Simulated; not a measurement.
# Bi2Cl4DyBr, PBEsol: a self-consistent calculation at fixed positions

Program: an electronic-structure code (development build), plane waves with its own PAW datasets. The cell is a known structure type with other elements put in, then strained and with its atoms displaced. It was generated, and needn't be a real material.

## Input

Lengths are in Å, energies in eV and positions fractional. Keys for the starting density, mixing and convergence are left out.

```yaml
crystal:
  lattice:
    - [4.573945, -0.060481, 0.075629]
    - [-0.060481, 4.483277, 0.096347]
    - [0.178869, 0.227869, 10.755734]
  atoms:
    - { symbol: Bi, position: [0.511859, 0.49449, 0.72945] }
    - { symbol: Bi, position: [0.469302, 0.526022, 0.278553] }
    - { symbol: Cl, position: [0.488639, 0.998974, 0.845025] }
    - { symbol: Cl, position: [0.015034, 0.524164, 0.84555] }
    - { symbol: Cl, position: [0.467879, 0.995733, 0.153674] }
    - { symbol: Cl, position: [0.004966, 0.508505, 0.164564] }
    - { symbol: Dy, position: [0.035516, 0.998964, 0.991064] }
    - { symbol: Br, position: [0.027323, 0.025707, 0.499073] }
kpoints:
  mp_grid: { grid: [4, 4, 2], shift: [0.0, 0.0, 0.0] }
magnetization:
  spin_polarized: false
scf:
  occupations: { method: fermi_dirac }
  lower_state_search: "off"
hamiltonian:
  pseudopotentials: { kind: paw }
  xc: pbesol
basis:
  ecutwfc: 420
```

## Result

- Free energy: -41961.1481 eV per cell, -5245.1435 eV per atom (its zero depends on the PAW datasets)
- Energy extrapolated to zero smearing: -41960.7131 eV per cell
- Valence electrons: 85
- k-points at the start of the run: 20
- Spin: not polarised

Electrons near each atom are the smooth valence density's integral over a sphere (radii in Å: Bi 1.40, Cl 1.28, Dy 1.40, Br 1.40). The spheres may overlap, only waves up to 11 Å⁻¹ are summed, and the values aren't ionic charges.

| Atom | Electrons |
|---|---|
| Bi 1 | 12.82 |
| Bi 2 | 12.81 |
| Cl 3 | 6.38 |
| Cl 4 | 6.34 |
| Cl 5 | 6.34 |
| Cl 6 | 6.32 |
| Dy 7 | 18.03 |
| Br 8 | 5.93 |

Long-wave Fourier components of the smooth valence density, as its integral over the cell times exp(-iG·r), in electrons:

| h k l | d, Å | Re | Im |
|---|---|---|---|
| 0 0 1 | 10.744 | 22.6 | 0.93 |
| 0 0 2 | 5.372 | -8.89 | 3.33 |
| 1 0 0 | 4.571 | -1.27 | -7.76 |
| 0 1 0 | 4.479 | -0.94 | 1.95 |
| 1 0 1 | 4.258 | 10.6 | -3.21 |
| 0 1 1 | 4.199 | 16.0 | 2.06 |
| 1 0 -1 | 4.155 | 16.1 | -3.77 |
| 0 1 -1 | 4.072 | 12.4 | 0.38 |
| 0 0 3 | 3.581 | 1.45 | 2.46 |
| 1 0 2 | 3.541 | 35.0 | -1.26 |
| 0 1 2 | 3.516 | 34.4 | -1.34 |
| 1 0 -2 | 3.424 | 32.3 | -3.08 |
| 0 1 -2 | 3.369 | 35.1 | -2.44 |
| 1 -1 0 | 3.244 | 17.5 | -2.35 |

This state isn't known to be the ground state.
